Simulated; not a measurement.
# NaCoRb2Te6, r2SCAN with spin-orbit coupling: a self-consistent calculation at fixed positions

Program: an electronic-structure code (development build), plane waves with its own PAW datasets. The cell is a known structure type with other elements put in, at an estimated volume. It was generated, and needn't be a real material.

## Input

Lengths are in Å, energies in eV and positions fractional. Keys for the starting density, mixing and convergence are left out.

```yaml
crystal:
  lattice:
    - [0.0, 5.024541, 5.024541]
    - [5.024541, 0.0, 5.024541]
    - [5.024541, 5.024541, 0.0]
  atoms:
    - { symbol: Na, position: [0.5, 0.5, 0.5] }
    - { symbol: Co, position: [0.0, 0.0, 0.0] }
    - { symbol: Rb, position: [0.25, 0.25, 0.25] }
    - { symbol: Rb, position: [0.75, 0.75, 0.75] }
    - { symbol: Te, position: [0.766, 0.234, 0.234] }
    - { symbol: Te, position: [0.234, 0.766, 0.234] }
    - { symbol: Te, position: [0.234, 0.766, 0.766] }
    - { symbol: Te, position: [0.766, 0.234, 0.766] }
    - { symbol: Te, position: [0.234, 0.234, 0.766] }
    - { symbol: Te, position: [0.766, 0.766, 0.234] }
kpoints:
  mp_grid: { grid: [3, 3, 3], shift: [0.0, 0.0, 0.0] }
magnetization:
  noncollinear: true
  spin_orbit: true
scf:
  occupations: { method: fermi_dirac }
hamiltonian:
  pseudopotentials: { kind: paw_fr }
  xc: r2scan
basis:
  ecutwfc: 500
```

## Result

- Free energy: -55067.8961 eV per cell, -5506.7896 eV per atom (its zero depends on the PAW datasets)
- Energy extrapolated to zero smearing: -55067.7826 eV per cell
- Valence electrons: 140
- k-points at the start of the run: 4
- Spin: spinor wavefunctions, with every site's spin moment under 0.01 μB

Electrons near each atom are the smooth valence density's integral over a sphere (radii in Å: Na 1.40, Co 1.39, Rb 1.40, Te 1.40). The spheres may overlap, only waves up to 11 Å⁻¹ are summed, and the values aren't ionic charges.

| Atom | Electrons |
|---|---|
| Na 1 | 8.78 |
| Co 2 | 17.89 |
| Rb 3 | 7.52 |
| Rb 4 | 7.52 |
| Te 5 | 14.21 |
| Te 6 | 14.21 |
| Te 7 | 14.21 |
| Te 8 | 14.21 |
| Te 9 | 14.21 |
| Te 10 | 14.21 |

Long-wave Fourier components of the smooth valence density, as its integral over the cell times exp(-iG·r), in electrons:

| h k l | d, Å | Re | Im |
|---|---|---|---|
| 0 0 1 | 5.802 | 15.6 | 0.00 |
| 0 1 0 | 5.802 | 15.6 | 0.00 |
| 1 0 0 | 5.802 | 15.6 | 0.00 |
| 1 1 1 | 5.802 | 15.6 | 0.00 |
| 0 1 1 | 5.024 | 36.2 | 0.00 |
| 1 0 1 | 5.024 | 36.2 | 0.00 |
| 1 1 0 | 5.024 | 36.2 | 0.00 |
| 0 1 -1 | 3.553 | 10.1 | 0.00 |
| 1 0 -1 | 3.553 | 10.1 | 0.00 |
| 1 1 2 | 3.553 | 10.1 | 0.00 |
| 1 2 1 | 3.553 | 10.1 | 0.00 |
| 1 -1 0 | 3.553 | 10.1 | 0.00 |
| 2 1 1 | 3.553 | 10.1 | 0.00 |
| 0 1 2 | 3.030 | 4.38 | 0.00 |

This state isn't known to be the ground state.
